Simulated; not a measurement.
# CaF2, a composed functional: a self-consistent calculation at fixed positions

Program: an electronic-structure code (development build), plane waves with its own PAW datasets. The cell is strained, with displaced atoms. It was generated, and needn't be a real material.

## Input

Lengths are in Å, energies in eV and positions fractional. Keys for the starting density, mixing and convergence are left out.

```yaml
crystal:
  lattice:
    - [0.011537, 2.75149, 2.753509]
    - [2.765727, 0.009409, 2.755637]
    - [2.745258, 2.733149, 0.029879]
  atoms:
    - { symbol: Ca, position: [0.948486, 0.016325, 0.996798] }
    - { symbol: F, position: [0.279042, 0.247576, 0.206927] }
    - { symbol: F, position: [0.732246, 0.734261, 0.789138] }
kpoints:
  mp_grid: { grid: [3, 3, 4], shift: [0, 0, 0] }
magnetization:
  spin_polarized: false
scf:
  occupations: { method: fermi_dirac }
hamiltonian:
  pseudopotentials: { kind: paw }
  xc: { exchange: pbesol, correlation: pbesol, exx: { coeff: 0.304 } }
basis:
  ecutwfc: 420
```

## Result

The hybrid ran on the mesh above. Its free energy and density were then corrected to a 6×6×6 mesh, by adding the change that a PBEsol run showed between the two meshes.

- Free energy: -3415.7248 eV per cell, -1138.5749 eV per atom (its zero depends on the PAW datasets)
- Valence electrons: 24
- k-points at the start of the run: 19
- Spin: not polarised

Electrons near each atom are the smooth valence density's integral over a sphere (radii in Å: Ca 1.40, F 0.96). The spheres may overlap, only waves up to 11 Å⁻¹ are summed, and the values aren't ionic charges.

| Atom | Electrons |
|---|---|
| Ca 1 | 8.53 |
| F 2 | 6.78 |
| F 3 | 6.78 |

Long-wave Fourier components of the smooth valence density, as its integral over the cell times exp(-iG·r), in electrons:

| h k l | d, Å | Re | Im |
|---|---|---|---|
| 1 1 1 | 3.186 | 4.95 | 1.38 |
| 0 1 0 | 3.171 | 5.39 | -0.62 |
| 1 0 0 | 3.168 | 3.90 | 1.92 |
| 0 0 1 | 3.140 | 8.79 | 0.16 |
| 0 1 1 | 2.750 | -5.15 | -1.16 |
| 1 1 0 | 2.739 | -5.33 | 0.93 |
| 1 0 1 | 2.737 | -5.62 | 2.02 |
| 1 2 1 | 1.952 | 11.2 | 1.19 |
| 2 1 1 | 1.946 | 10.7 | 1.81 |
| 1 -1 0 | 1.943 | 10.8 | 0.69 |
| 1 1 2 | 1.937 | 10.6 | 1.22 |
| 1 0 -1 | 1.929 | 10.3 | 0.67 |
| 0 1 -1 | 1.927 | 10.7 | -0.09 |
| 1 2 2 | 1.662 | 4.29 | 0.58 |

This state isn't known to be the ground state.
